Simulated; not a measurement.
# ScN, a composed functional: a self-consistent calculation at fixed positions

Program: an electronic-structure code (development build), plane waves with its own PAW datasets. The cell is a known structure type with other elements put in, at an estimated volume. It was generated, and needn't be a real material.

## Input

Lengths are in Å, energies in eV and positions fractional. Keys for the starting density, mixing and convergence are left out.

```yaml
crystal:
  lattice:
    - [0.0, 2.24597, 2.24597]
    - [2.24597, 0.0, 2.24597]
    - [2.24597, 2.24597, 0.0]
  atoms:
    - { symbol: Sc, position: [0.0, 0.0, 0.0] }
    - { symbol: "N", position: [0.5, 0.5, 0.5] }
kpoints:
  mp_grid: { grid: [4, 4, 4], shift: [0, 0, 0] }
magnetization:
  spin_polarized: false
scf:
  occupations: { method: fermi_dirac }
hamiltonian:
  pseudopotentials: { kind: paw }
  xc: { exchange: pbe, correlation: pbe, exx: { coeff: 0.396 } }
basis:
  ecutwfc: 420
```

## Result

The hybrid ran on the mesh above. Its free energy and density were then corrected to a 7×7×7 mesh, by adding the change that a PBE run showed between the two meshes.

- Free energy: -2524.7270 eV per cell, -1262.3635 eV per atom (its zero depends on the PAW datasets)
- Valence electrons: 16
- k-points at the start of the run: 8
- Spin: not polarised

Electrons near each atom are the smooth valence density's integral over a sphere (radii in Å: Sc 1.40, N 1.02). The spheres may overlap, only waves up to 11 Å⁻¹ are summed, and the values aren't ionic charges.

| Atom | Electrons |
|---|---|
| Sc 1 | 9.88 |
| N 2 | 5.01 |

Long-wave Fourier components of the smooth valence density, as its integral over the cell times exp(-iG·r), in electrons:

| h k l | d, Å | Re | Im |
|---|---|---|---|
| 0 0 1 | 2.593 | 2.39 | 0.00 |
| 0 1 0 | 2.593 | 2.39 | 0.00 |
| 1 0 0 | 2.593 | 2.39 | 0.00 |
| 1 1 1 | 2.593 | 2.39 | 0.00 |
| 0 1 1 | 2.246 | 7.27 | 0.00 |
| 1 0 1 | 2.246 | 7.27 | 0.00 |
| 1 1 0 | 2.246 | 7.27 | 0.00 |
| 0 1 -1 | 1.588 | 3.85 | 0.00 |
| 1 0 -1 | 1.588 | 3.85 | 0.00 |
| 1 1 2 | 1.588 | 3.85 | 0.00 |
| 1 -1 0 | 1.588 | 3.85 | 0.00 |
| 1 2 1 | 1.588 | 3.85 | 0.00 |
| 2 1 1 | 1.588 | 3.85 | 0.00 |
| 0 1 2 | 1.354 | 1.14 | 0.00 |

This state isn't known to be the ground state.
